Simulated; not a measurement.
# GeTe, LDA +U: a self-consistent calculation at fixed positions

Program: an electronic-structure code (development build), plane waves with its own PAW datasets. The cell is a known structure type with other elements put in, at an estimated volume. It was generated, and needn't be a real material.

## Input

Lengths are in Å, energies in eV and positions fractional. Keys for the starting density, mixing and convergence are left out.

```yaml
crystal:
  lattice:
    - [0.0, 3.015521, 3.015521]
    - [3.015521, 0.0, 3.015521]
    - [3.015521, 3.015521, 0.0]
  atoms:
    - { symbol: Ge, position: [0.0, 0.0, 0.0] }
    - { symbol: Te, position: [0.5, 0.5, 0.5] }
kpoints:
  mp_grid: { grid: [5, 5, 5], shift: [0.0, 0.0, 0.0] }
magnetization:
  spin_polarized: false
scf:
  occupations: { method: gaussian, width: 0.0216 }
  lower_state_search: "off"
hamiltonian:
  pseudopotentials: { kind: paw }
  xc: lda
  hubbard:
    projectors: all-electron-ortho-atomic
    sites: [{ species: Te, l: p, u_eff: 4.06 }]
basis:
  ecutwfc: 420
```

## Result

- Free energy: -11040.4662 eV per cell, -5520.2331 eV per atom (its zero depends on the PAW datasets)
- Energy extrapolated to zero smearing: -11040.4662 eV per cell
- Valence electrons: 30
- k-points at the start of the run: 10
- Spin: not polarised

Electrons near each atom are the smooth valence density's integral over a sphere (radii in Å: Ge 1.40, Te 1.40). The spheres may overlap, only waves up to 11 Å⁻¹ are summed, and the values aren't ionic charges.

| Atom | Electrons |
|---|---|
| Ge 1 | 12.47 |
| Te 2 | 14.15 |

Eigenvalues of the Hubbard occupation matrices (for one spin):

- Te 2 5p: 0.72 0.72 0.72

Long-wave Fourier components of the smooth valence density, as its integral over the cell times exp(-iG·r), in electrons:

| h k l | d, Å | Re | Im |
|---|---|---|---|
| 0 0 1 | 3.482 | -0.29 | 0.00 |
| 0 1 0 | 3.482 | -0.29 | 0.00 |
| 1 0 0 | 3.482 | -0.29 | 0.00 |
| 1 1 1 | 3.482 | -0.29 | 0.00 |
| 0 1 1 | 3.015 | 19.0 | 0.00 |
| 1 0 1 | 3.015 | 19.0 | 0.00 |
| 1 1 0 | 3.015 | 19.0 | 0.00 |
| 0 1 -1 | 2.132 | 14.2 | 0.00 |
| 1 0 -1 | 2.132 | 14.2 | 0.00 |
| 1 1 2 | 2.132 | 14.2 | 0.00 |
| 1 -1 0 | 2.132 | 14.2 | 0.00 |
| 1 2 1 | 2.132 | 14.2 | 0.00 |
| 2 1 1 | 2.132 | 14.2 | 0.00 |
| 0 1 2 | 1.818 | 1.57 | 0.00 |

This state isn't known to be the ground state.
